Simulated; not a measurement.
# Ta4Te4SSe3Ga, r2SCAN: a self-consistent calculation at fixed positions

Program: an electronic-structure code (development build), plane waves with its own PAW datasets. The cell is a crystal's, with a point defect. It was generated, and needn't be a real material.

## Input

Lengths are in Å, energies in eV and positions fractional. Keys for the starting density, mixing and convergence are left out.

```yaml
crystal:
  lattice:
    - [0.007656, 5.412458, 5.302484]
    - [5.355776, -0.091037, 5.401177]
    - [5.354137, 5.509512, -0.089398]
  atoms:
    - { symbol: Ta, position: [0.603745, 0.59615, 0.586241] }
    - { symbol: Ta, position: [0.207403, 0.600319, 0.597683] }
    - { symbol: Ta, position: [0.595872, 0.59634, 0.207076] }
    - { symbol: Ta, position: [0.595689, 0.203755, 0.604008] }
    - { symbol: Te, position: [0.863475, 0.860757, 0.862197] }
    - { symbol: Te, position: [0.411583, 0.866566, 0.858556] }
    - { symbol: Te, position: [0.867822, 0.863851, 0.404218] }
    - { symbol: Te, position: [0.861201, 0.409913, 0.864176] }
    - { symbol: S, position: [0.365512, 0.370139, 0.364719] }
    - { symbol: Se, position: [0.89966, 0.368063, 0.374172] }
    - { symbol: Se, position: [0.366155, 0.365792, 0.901291] }
    - { symbol: Se, position: [0.370154, 0.899748, 0.367663] }
    - { symbol: Ga, position: [0.999454, 0.99563, 0.994436] }
kpoints:
  mp_grid: { grid: [3, 3, 3], shift: [0.0, 0.5, 0.0] }
magnetization:
  spin_polarized: false
scf:
  occupations: { method: fermi_dirac }
  lower_state_search: "off"
hamiltonian:
  pseudopotentials: { kind: paw }
  xc: r2scan
basis:
  ecutwfc: 500
```

## Result

- Free energy: -88895.9076 eV per cell, -6838.1467 eV per atom (its zero depends on the PAW datasets)
- Energy extrapolated to zero smearing: -88895.8043 eV per cell
- Valence electrons: 183
- k-points at the start of the run: 14
- Spin: not polarised

Electrons near each atom are the smooth valence density's integral over a sphere (radii in Å: Ta 1.40, Te 1.40, S 1.32, Se 1.40, Ga 1.40). The spheres may overlap, only waves up to 11 Å⁻¹ are summed, and the values aren't ionic charges.

| Atom | Electrons |
|---|---|
| Ta 1 | 11.30 |
| Ta 2 | 11.20 |
| Ta 3 | 11.19 |
| Ta 4 | 11.18 |
| Te 5 | 14.29 |
| Te 6 | 14.28 |
| Te 7 | 14.27 |
| Te 8 | 14.26 |
| S 9 | 5.35 |
| Se 10 | 15.25 |
| Se 11 | 15.19 |
| Se 12 | 15.22 |
| Ga 13 | 12.20 |

Long-wave Fourier components of the smooth valence density, as its integral over the cell times exp(-iG·r), in electrons:

| h k l | d, Å | Re | Im |
|---|---|---|---|
| 0 1 0 | 6.327 | -7.48 | 16.1 |
| 0 0 1 | 6.324 | -8.33 | 16.0 |
| 1 1 1 | 6.189 | -21.2 | -1.39 |
| 1 0 0 | 6.177 | -7.57 | 15.8 |
| 1 0 1 | 5.504 | 12.4 | -8.79 |
| 1 1 0 | 5.394 | 11.9 | -8.85 |
| 0 1 1 | 5.351 | 13.9 | -8.48 |
| 0 1 -1 | 3.921 | 6.28 | -1.23 |
| 1 1 2 | 3.839 | 24.5 | -0.58 |
| 1 -1 0 | 3.834 | 6.37 | -1.14 |
| 1 2 1 | 3.802 | 24.2 | 1.20 |
| 1 0 -1 | 3.796 | 6.40 | -0.56 |
| 2 1 1 | 3.788 | 24.2 | 2.80 |
| 1 0 2 | 3.337 | 9.90 | 13.1 |

This state isn't known to be the ground state.
